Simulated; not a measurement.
# Ir4Lu4Si4, PBE: a self-consistent calculation at fixed positions

Program: an electronic-structure code (development build), plane waves with its own PAW datasets. The cell is strained, with displaced atoms. It was generated, and needn't be a real material.

## Input

Lengths are in Å, energies in eV and positions fractional. Keys for the starting density, mixing and convergence are left out.

```yaml
crystal:
  lattice:
    - [6.37413, 0.101723, -0.009243]
    - [0.063255, 4.041584, 0.063333]
    - [-0.010337, 0.113903, 7.07689]
  atoms:
    - { symbol: Ir, position: [0.307236, 0.250836, 0.404916] }
    - { symbol: Ir, position: [0.137883, 0.733253, 0.954397] }
    - { symbol: Ir, position: [0.839652, 0.210231, 0.058034] }
    - { symbol: Ir, position: [0.64878, 0.75984, 0.569194] }
    - { symbol: Lu, position: [0.998166, 0.272187, 0.688311] }
    - { symbol: Lu, position: [0.497923, 0.739817, 0.180176] }
    - { symbol: Lu, position: [0.480514, 0.231727, 0.792117] }
    - { symbol: Lu, position: [0.006002, 0.772782, 0.309145] }
    - { symbol: Si, position: [0.193616, 0.281274, 0.095036] }
    - { symbol: Si, position: [0.293378, 0.764826, 0.627579] }
    - { symbol: Si, position: [0.696783, 0.246921, 0.377044] }
    - { symbol: Si, position: [0.808947, 0.774778, 0.888876] }
kpoints:
  mp_grid: { grid: [3, 5, 3], shift: [0.5, 0.5, 0.5] }
magnetization:
  spin_polarized: false
scf:
  occupations: { method: fermi_dirac }
  lower_state_search: "off"
hamiltonian:
  pseudopotentials: { kind: paw }
  xc: pbe
basis:
  ecutwfc: 420
```

## Result

- Free energy: -109222.1723 eV per cell, -9101.8477 eV per atom (its zero depends on the PAW datasets)
- Energy extrapolated to zero smearing: -109222.0932 eV per cell
- Valence electrons: 184
- k-points at the start of the run: 23
- Spin: not polarised

Electrons near each atom are the smooth valence density's integral over a sphere (radii in Å: Ir 1.40, Lu 1.40, Si 1.40). The spheres may overlap, only waves up to 11 Å⁻¹ are summed, and the values aren't ionic charges.

| Atom | Electrons |
|---|---|
| Ir 1 | 16.39 |
| Ir 2 | 16.85 |
| Ir 3 | 16.62 |
| Ir 4 | 16.42 |
| Lu 5 | 23.28 |
| Lu 6 | 23.24 |
| Lu 7 | 23.30 |
| Lu 8 | 23.36 |
| Si 9 | 4.89 |
| Si 10 | 4.11 |
| Si 11 | 4.01 |
| Si 12 | 4.67 |

Long-wave Fourier components of the smooth valence density, as its integral over the cell times exp(-iG·r), in electrons:

| h k l | d, Å | Re | Im |
|---|---|---|---|
| 0 0 1 | 7.074 | 1.74 | -1.77 |
| 1 0 0 | 6.372 | 4.06 | -4.46 |
| 1 0 -1 | 4.743 | 1.85 | 2.53 |
| 1 0 1 | 4.726 | -4.10 | -1.23 |
| 0 1 0 | 4.038 | 3.74 | 0.39 |
| 0 1 1 | 3.556 | 47.7 | 0.62 |
| 0 0 2 | 3.537 | -25.0 | -4.89 |
| 1 1 0 | 3.461 | -3.46 | 2.60 |
| 0 1 -1 | 3.460 | -45.8 | 5.27 |
| 1 -1 0 | 3.363 | 2.22 | 5.28 |
| 2 0 0 | 3.186 | 49.2 | -0.32 |
| 1 1 1 | 3.140 | 29.1 | -5.97 |
| 1 0 -2 | 3.097 | -16.8 | -1.66 |
| 1 0 2 | 3.088 | 27.8 | 9.49 |

This state isn't known to be the ground state.
